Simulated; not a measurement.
# P2EuMn2, r2SCAN: a self-consistent calculation at fixed positions

Program: an electronic-structure code (development build), plane waves with its own PAW datasets. The cell is a known structure type with other elements put in, at an estimated volume. It was generated, and needn't be a real material.

## Input

Lengths are in Å, energies in eV and positions fractional. Keys for the starting density, mixing and convergence are left out.

```yaml
crystal:
  lattice:
    - [2.073335, 3.59112, 0.0]
    - [-2.073335, 3.59112, 0.0]
    - [0.0, 0.0, 6.988497]
  atoms:
    - { symbol: P, position: [0.3333, 0.3334, 0.26] }
    - { symbol: P, position: [0.6667, 0.6666, 0.74] }
    - { symbol: Eu, position: [0.0, 0.0, 0.0] }
    - { symbol: Mn, position: [0.3333, 0.3334, 0.62] }
    - { symbol: Mn, position: [0.6667, 0.6666, 0.38] }
kpoints:
  mp_grid: { grid: [5, 5, 3], shift: [0.0, 0.0, 0.0] }
magnetization:
  spin_polarized: false
scf:
  occupations: { method: fermi_dirac, width: 0.0287 }
  lower_state_search: standard
hamiltonian:
  pseudopotentials: { kind: paw }
  xc: r2scan
basis:
  ecutwfc: 500
```

## Result

- Free energy: -18099.6048 eV per cell, -3619.9210 eV per atom (its zero depends on the PAW datasets)
- Energy extrapolated to zero smearing: -18099.5905 eV per cell
- Valence electrons: 57
- k-points at the start of the run: 24
- Spin: not polarised

Electrons near each atom are the smooth valence density's integral over a sphere (radii in Å: P 1.39, Eu 1.40, Mn 1.40). The spheres may overlap, only waves up to 11 Å⁻¹ are summed, and the values aren't ionic charges.

| Atom | Electrons |
|---|---|
| P 1 | 4.57 |
| P 2 | 4.57 |
| Eu 3 | 14.65 |
| Mn 4 | 14.25 |
| Mn 5 | 14.25 |

Long-wave Fourier components of the smooth valence density, as its integral over the cell times exp(-iG·r), in electrons:

| h k l | d, Å | Re | Im |
|---|---|---|---|
| 0 0 1 | 6.989 | -5.88 | 0.00 |
| 0 1 0 | 3.591 | -2.90 | 0.00 |
| 1 0 0 | 3.591 | -2.89 | 0.00 |
| 1 1 0 | 3.591 | -2.89 | 0.00 |
| 0 0 2 | 3.494 | 7.46 | 0.00 |
| 0 1 1 | 3.194 | 27.3 | 0.00 |
| 0 1 -1 | 3.194 | 8.74 | 0.00 |
| 1 0 1 | 3.194 | 27.3 | 0.00 |
| 1 0 -1 | 3.194 | 8.73 | 0.00 |
| 1 1 1 | 3.194 | 8.73 | 0.00 |
| 1 1 -1 | 3.194 | 27.3 | 0.00 |
| 0 1 2 | 2.504 | -7.04 | 0.00 |
| 0 1 -2 | 2.504 | 24.0 | 0.00 |
| 1 0 2 | 2.504 | -7.04 | 0.00 |

This state isn't known to be the ground state.
